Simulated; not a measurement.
# Tm2Pt6, PBE +U with spin-orbit coupling: a self-consistent calculation at fixed positions

Program: an electronic-structure code (development build), plane waves with its own PAW datasets. The cell is a known structure type with other elements put in, at an estimated volume. It was generated, and needn't be a real material.

## Input

Lengths are in Å, energies in eV and positions fractional. Keys for the starting density, mixing and convergence are left out.

```yaml
crystal:
  lattice:
    - [4.108361, 0.0, 0.0]
    - [0.0, 8.216722, 0.0]
    - [0.0, 0.0, 4.108361]
  atoms:
    - { symbol: Tm, position: [0.0, 0.0, 0.0], spin: 2, spin_axis: [1.0, 0.0, 0.0] }
    - { symbol: Tm, position: [0.0, 0.5, 0.0], spin: 2, spin_axis: [1.0, 0.0, 0.0] }
    - { symbol: Pt, position: [0.0, 0.25, 0.5] }
    - { symbol: Pt, position: [0.0, 0.75, 0.5] }
    - { symbol: Pt, position: [0.5, 0.0, 0.5] }
    - { symbol: Pt, position: [0.5, 0.5, 0.5] }
    - { symbol: Pt, position: [0.5, 0.25, 0.0] }
    - { symbol: Pt, position: [0.5, 0.75, 0.0] }
kpoints:
  mp_grid: { grid: [5, 3, 5], shift: [0.5, 0.5, 0.5] }
magnetization:
  noncollinear: true
  spin_orbit: true
scf:
  occupations: { method: fermi_dirac, width: 0.0351 }
hamiltonian:
  pseudopotentials: { kind: paw_fr }
  xc: pbe
  hubbard:
    projectors: all-electron-ortho-atomic
    sites: [{ species: Tm, l: f, u_eff: 3.21 }]
basis:
  ecutwfc: 420
```

## Result

- Free energy: -101205.0626 eV per cell, -12650.6328 eV per atom (its zero depends on the PAW datasets)
- Energy extrapolated to zero smearing: -101205.0460 eV per cell
- Valence electrons: 154
- k-points at the start of the run: 18
- Spin: spinor wavefunctions
- Total spin moment of the cell: about (3.0, 0.0, 0.0) μB

Electrons near each atom are the smooth valence density's integral over a sphere (radii in Å: Tm 1.40, Pt 1.40). The spheres may overlap, only waves up to 11 Å⁻¹ are summed, and the values aren't ionic charges. The spin moments are the program's own, under a smooth weight round each atom that overlaps its neighbours', so an atom can show some of a neighbour's spin and they needn't add up to the total.

| Atom | Electrons | Spin moment (x, y, z), μB |
|---|---|---|
| Tm 1 | 20.96 | 1.40, 0.00, 0.00 |
| Tm 2 | 20.96 | 1.40, 0.00, 0.00 |
| Pt 3 | 16.96 | 0.03, 0.00, 0.00 |
| Pt 4 | 16.96 | 0.03, 0.00, 0.00 |
| Pt 5 | 16.96 | 0.02, 0.00, 0.00 |
| Pt 6 | 16.96 | 0.02, 0.00, 0.00 |
| Pt 7 | 16.96 | 0.02, 0.00, 0.00 |
| Pt 8 | 16.96 | 0.02, 0.00, 0.00 |

Eigenvalues of the Hubbard occupation matrices (spin and orbital together):

- Tm 1 4f: 0.05 0.05 1.00 1.00 1.00 1.00 1.00 1.00 1.00 1.00 1.00 1.00 1.00 1.00
- Tm 2 4f: 0.05 0.05 1.00 1.00 1.00 1.00 1.00 1.00 1.00 1.00 1.00 1.00 1.00 1.00

Long-wave Fourier components of the smooth valence density, as its integral over the cell times exp(-iG·r), in electrons:

| h k l | d, Å | Re | Im |
|---|---|---|---|
| 0 0 1 | 4.108 | 9.27 | 0.00 |
| 0 2 0 | 4.108 | 9.26 | 0.00 |
| 1 0 0 | 4.108 | 9.27 | 0.00 |
| 0 2 1 | 2.905 | 9.55 | 0.00 |
| 0 2 -1 | 2.905 | 9.55 | 0.00 |
| 1 0 1 | 2.905 | 9.57 | 0.00 |
| 1 0 -1 | 2.905 | 9.57 | 0.00 |
| 1 2 0 | 2.905 | 9.57 | 0.00 |
| 1 -2 0 | 2.905 | 9.57 | 0.00 |
| 1 2 1 | 2.372 | 76.1 | 0.00 |
| 1 2 -1 | 2.372 | 76.1 | 0.00 |
| 1 -2 1 | 2.372 | 76.1 | 0.00 |
| 1 -2 -1 | 2.372 | 76.1 | 0.00 |
| 0 0 2 | 2.054 | 63.3 | 0.00 |

This state isn't known to be the ground state. An open f shell has many self-consistent states, and a run often ends in a higher one.
